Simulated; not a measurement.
# Ca2Mn2Bi4, r2SCAN with spin-orbit coupling: a self-consistent calculation at fixed positions

Program: an electronic-structure code (development build), plane waves with its own PAW datasets. The cell is strained, with displaced atoms. It was generated, and needn't be a real material.

## Input

Lengths are in Å, energies in eV and positions fractional. Keys for the starting density, mixing and convergence are left out.

```yaml
crystal:
  lattice:
    - [4.433763, -0.264647, -0.018241]
    - [-0.264647, 4.635551, -0.199734]
    - [-0.044913, -0.491789, 10.635157]
  atoms:
    - { symbol: Ca, position: [0.001869, 0.488328, 0.732162] }
    - { symbol: Ca, position: [0.508035, 0.000308, 0.286204] }
    - { symbol: Mn, position: [0.043875, 0.011344, 0.999283] }
    - { symbol: Mn, position: [0.485336, 0.471878, 0.995756] }
    - { symbol: Bi, position: [0.999605, 0.011919, 0.503139] }
    - { symbol: Bi, position: [0.511683, 0.503879, 0.489653] }
    - { symbol: Bi, position: [0.019123, 0.501515, 0.162751] }
    - { symbol: Bi, position: [0.504764, 0.990157, 0.832923] }
kpoints:
  mp_grid: { grid: [4, 4, 2], shift: [0.0, 0.0, 0.5] }
magnetization:
  noncollinear: true
  spin_orbit: true
scf:
  occupations: { method: fermi_dirac }
hamiltonian:
  pseudopotentials: { kind: paw_fr }
  xc: r2scan
basis:
  ecutwfc: 500
```

## Result

- Free energy: -60955.3610 eV per cell, -7619.4201 eV per atom (its zero depends on the PAW datasets)
- Energy extrapolated to zero smearing: -60955.1995 eV per cell
- Valence electrons: 110
- k-points at the start of the run: 16
- Spin: spinor wavefunctions, with every site's spin moment under 0.01 μB

Electrons near each atom are the smooth valence density's integral over a sphere (radii in Å: Ca 1.40, Mn 1.40, Bi 1.40). The spheres may overlap, only waves up to 11 Å⁻¹ are summed, and the values aren't ionic charges.

| Atom | Electrons |
|---|---|
| Ca 1 | 8.39 |
| Ca 2 | 8.43 |
| Mn 3 | 14.12 |
| Mn 4 | 14.13 |
| Bi 5 | 13.00 |
| Bi 6 | 13.00 |
| Bi 7 | 12.99 |
| Bi 8 | 13.02 |

Long-wave Fourier components of the smooth valence density, as its integral over the cell times exp(-iG·r), in electrons:

| h k l | d, Å | Re | Im |
|---|---|---|---|
| 0 0 1 | 10.603 | 12.0 | 0.19 |
| 0 0 2 | 5.302 | 23.9 | 3.31 |
| 0 1 0 | 4.597 | 0.16 | -3.48 |
| 1 0 0 | 4.411 | -0.48 | -4.46 |
| 0 1 -1 | 4.364 | -1.04 | -7.31 |
| 1 0 -1 | 4.096 | 1.38 | -2.18 |
| 0 1 1 | 4.086 | -0.78 | 2.89 |
| 1 0 1 | 4.050 | -0.27 | -9.38 |
| 0 1 -2 | 3.639 | 0.73 | -22.1 |
| 0 0 3 | 3.534 | -8.05 | -1.99 |
| 1 0 -2 | 3.418 | 1.06 | 18.5 |
| 1 -1 0 | 3.387 | 9.87 | -0.32 |
| 1 0 2 | 3.364 | -1.62 | -24.8 |
| 0 1 2 | 3.328 | -0.19 | 14.3 |

A later search on this cell and these settings reached a lower state, so the state above isn't the ground state.
